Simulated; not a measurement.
# HgAs2O6, BLYP: a self-consistent calculation at fixed positions

Program: an electronic-structure code (development build), plane waves with its own PAW datasets. The cell is strained, with displaced atoms. It was generated, and needn't be a real material.

## Input

Lengths are in Å, energies in eV and positions fractional. Keys for the starting density, mixing and convergence are left out.

```yaml
crystal:
  lattice:
    - [4.814115, 0.005684, -0.028302]
    - [-2.402135, 4.184759, -0.045462]
    - [-0.02909, -0.070752, 4.886178]
  atoms:
    - { symbol: Hg, position: [0.042463, 0.006376, 0.995128] }
    - { symbol: As, position: [0.375808, 0.679557, 0.517275] }
    - { symbol: As, position: [0.674514, 0.334189, 0.496948] }
    - { symbol: O, position: [0.425256, 0.016895, 0.34384] }
    - { symbol: O, position: [0.028916, 0.432403, 0.30589] }
    - { symbol: O, position: [0.589175, 0.600925, 0.32334] }
    - { symbol: O, position: [0.986637, 0.585263, 0.711636] }
    - { symbol: O, position: [0.649132, 0.025485, 0.757034] }
    - { symbol: O, position: [0.372429, 0.42949, 0.657085] }
kpoints:
  mp_grid: { grid: [4, 4, 4], shift: [0.5, 0.5, 0.0] }
magnetization:
  spin_polarized: false
scf:
  occupations: { method: gaussian, width: 0.1816 }
  lower_state_search: "off"
hamiltonian:
  pseudopotentials: { kind: paw }
  xc: blyp
basis:
  ecutwfc: 420
```

## Result

- Free energy: -26974.6769 eV per cell, -2997.1863 eV per atom (its zero depends on the PAW datasets)
- Energy extrapolated to zero smearing: -26974.6769 eV per cell
- Valence electrons: 86
- k-points at the start of the run: 32
- Spin: not polarised

Electrons near each atom are the smooth valence density's integral over a sphere (radii in Å: Hg 1.40, As 1.40, O 0.95). The spheres may overlap, only waves up to 11 Å⁻¹ are summed, and the values aren't ionic charges.

| Atom | Electrons |
|---|---|
| Hg 1 | 18.34 |
| As 2 | 19.05 |
| As 3 | 17.42 |
| O 4 | 6.10 |
| O 5 | 5.87 |
| O 6 | 6.12 |
| O 7 | 5.86 |
| O 8 | 5.75 |
| O 9 | 6.49 |

Long-wave Fourier components of the smooth valence density, as the integral over the cell of the density times exp(-iG·r), in electrons:

| h k l | d, Å | Re | Im |
|---|---|---|---|
| 0 0 1 | 4.884 | -19.4 | 2.39 |
| 0 1 0 | 4.186 | -3.43 | -0.16 |
| 1 0 0 | 4.177 | -4.11 | -1.52 |
| 1 -1 0 | 4.170 | -1.60 | 0.77 |
| 0 1 -1 | 3.225 | 27.5 | -1.37 |
| 1 0 -1 | 3.214 | 28.1 | -4.47 |
| 1 -1 1 | 3.178 | 18.8 | -4.23 |
| 1 -1 -1 | 3.165 | 23.5 | -3.13 |
| 1 0 1 | 3.137 | 26.6 | -1.67 |
| 0 1 1 | 3.135 | 25.5 | 0.03 |
| 0 0 2 | 2.442 | 11.7 | 3.16 |
| 1 1 0 | 2.417 | 16.1 | -3.56 |
| 1 -2 0 | 2.412 | 17.3 | -5.37 |
| 2 -1 0 | 2.407 | 15.7 | -11.3 |

This state isn't known to be the ground state.
